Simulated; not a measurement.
# Mo, HSE06: a self-consistent calculation at fixed positions

Program: an electronic-structure code (development build), plane waves with its own PAW datasets. The system is an isolated atom, molecule or cluster in a periodic box.

## Input

Lengths are in Å, energies in eV and positions fractional. Keys for the starting density, mixing and convergence are left out.

```yaml
crystal:
  lattice:
    - [7.314942, 0.0, 0.0]
    - [0.0, 7.663199, 0.0]
    - [0.0, 0.0, 7.857647]
  atoms:
    - { symbol: Mo, position: [0.5, 0.5, 0.5], spin: 6.0 }
kpoints:
  mp_grid: { grid: [1, 1, 1], shift: [0, 0, 0] }
magnetization:
  spin_polarized: true
scf:
  occupations: { method: fermi_dirac }
hamiltonian:
  pseudopotentials: { kind: paw }
  xc: hse06
basis:
  ecutwfc: 420
```

## Result

- Free energy: -4952.7606 eV per cell, -4952.7606 eV per atom (its zero depends on the PAW datasets)
- Valence electrons: 14
- k-points at the start of the run: 1
- Spin: collinear
- Total spin moment of the cell: about 6.0 μB

Electrons near each atom are the smooth valence density's integral over a sphere (radii in Å: Mo 1.40). The spheres may overlap, only waves up to 11 Å⁻¹ are summed, and the values aren't ionic charges. The spin moments are the program's own, from other spheres that don't overlap.

| Atom | Electrons | Spin moment, μB |
|---|---|---|
| Mo 1 | 12.25 | 5.92 |

Long-wave Fourier components of the smooth valence density, as its integral over the cell times exp(-iG·r), in electrons:

| h k l | d, Å | Re | Im |
|---|---|---|---|
| 0 0 1 | 7.858 | -12.6 | 0.00 |
| 0 1 0 | 7.663 | -12.6 | 0.00 |
| 1 0 0 | 7.315 | -12.4 | 0.00 |
| 0 1 1 | 5.486 | 11.4 | 0.00 |
| 0 1 -1 | 5.486 | 11.4 | 0.00 |
| 1 0 1 | 5.354 | 11.3 | 0.00 |
| 1 0 -1 | 5.354 | 11.3 | 0.00 |
| 1 1 0 | 5.291 | 11.3 | 0.00 |
| 1 -1 0 | 5.291 | 11.3 | 0.00 |
| 1 1 1 | 4.389 | -10.4 | 0.00 |
| 1 1 -1 | 4.389 | -10.4 | 0.00 |
| 1 -1 1 | 4.389 | -10.4 | 0.00 |
| 1 -1 -1 | 4.389 | -10.4 | 0.00 |
| 0 0 2 | 3.929 | 9.72 | 0.00 |

This state isn't known to be the ground state.
